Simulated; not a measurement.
# Cu4Nd4Zr2, r2SCAN: a self-consistent calculation at fixed positions

Program: an electronic-structure code (development build), plane waves with its own PAW datasets. The cell is a known structure type with other elements put in, at an estimated volume. It was generated, and needn't be a real material.

## Input

Lengths are in Å, energies in eV and positions fractional. Keys for the starting density, mixing and convergence are left out.

```yaml
crystal:
  lattice:
    - [7.907222, 0.0, 0.0]
    - [0.0, 7.907222, 0.0]
    - [0.0, 0.0, 3.901695]
  atoms:
    - { symbol: Cu, position: [0.3783, 0.8783, 0.0] }
    - { symbol: Cu, position: [0.1217, 0.3783, 0.0] }
    - { symbol: Cu, position: [0.6217, 0.1217, 0.0] }
    - { symbol: Cu, position: [0.8783, 0.6217, 0.0] }
    - { symbol: Nd, position: [0.17225, 0.67225, 0.5] }
    - { symbol: Nd, position: [0.32775, 0.17225, 0.5] }
    - { symbol: Nd, position: [0.82775, 0.32775, 0.5] }
    - { symbol: Nd, position: [0.67225, 0.82775, 0.5] }
    - { symbol: Zr, position: [0.0, 0.0, 0.0] }
    - { symbol: Zr, position: [0.5, 0.5, 0.0] }
kpoints:
  mp_grid: { grid: [3, 3, 5], shift: [0.5, 0.5, 0.5] }
magnetization:
  spin_polarized: false
scf:
  occupations: { method: fermi_dirac }
  lower_state_search: standard
hamiltonian:
  pseudopotentials: { kind: paw }
  xc: r2scan
basis:
  ecutwfc: 500
```

## Result

- Free energy: -64284.2061 eV per cell, -6428.4206 eV per atom (its zero depends on the PAW datasets)
- Energy extrapolated to zero smearing: -64283.4495 eV per cell
- Valence electrons: 156
- k-points at the start of the run: 23 (the crystal's symmetry wasn't imposed)
- Spin: not polarised

Electrons near each atom are the smooth valence density's integral over a sphere (radii in Å: Cu 1.40, Nd 1.40, Zr 1.40). The spheres may overlap, only waves up to 11 Å⁻¹ are summed, and the values aren't ionic charges.

| Atom | Electrons |
|---|---|
| Cu 1 | 18.49 |
| Cu 2 | 18.49 |
| Cu 3 | 18.49 |
| Cu 4 | 18.49 |
| Nd 5 | 11.53 |
| Nd 6 | 11.53 |
| Nd 7 | 11.53 |
| Nd 8 | 11.53 |
| Zr 9 | 9.80 |
| Zr 10 | 9.80 |

Long-wave Fourier components of the smooth valence density, as its integral over the cell times exp(-iG·r), in electrons:

| h k l | d, Å | Re | Im |
|---|---|---|---|
| 1 1 0 | 5.591 | -26.9 | 0.00 |
| 1 -1 0 | 5.591 | -26.9 | 0.00 |
| 0 2 0 | 3.954 | -1.49 | 0.00 |
| 2 0 0 | 3.954 | -1.49 | 0.00 |
| 0 0 1 | 3.902 | 45.4 | 0.00 |
| 1 2 0 | 3.536 | 20.2 | 0.00 |
| 1 -2 0 | 3.536 | -20.2 | 0.00 |
| 2 1 0 | 3.536 | -20.2 | 0.00 |
| 2 -1 0 | 3.536 | 20.2 | 0.00 |
| 1 1 1 | 3.200 | -12.7 | 0.00 |
| 1 1 -1 | 3.200 | -12.7 | 0.00 |
| 1 -1 1 | 3.200 | -12.7 | 0.00 |
| 1 -1 -1 | 3.200 | -12.7 | 0.00 |
| 2 2 0 | 2.796 | 18.0 | 0.00 |

This state isn't known to be the ground state.
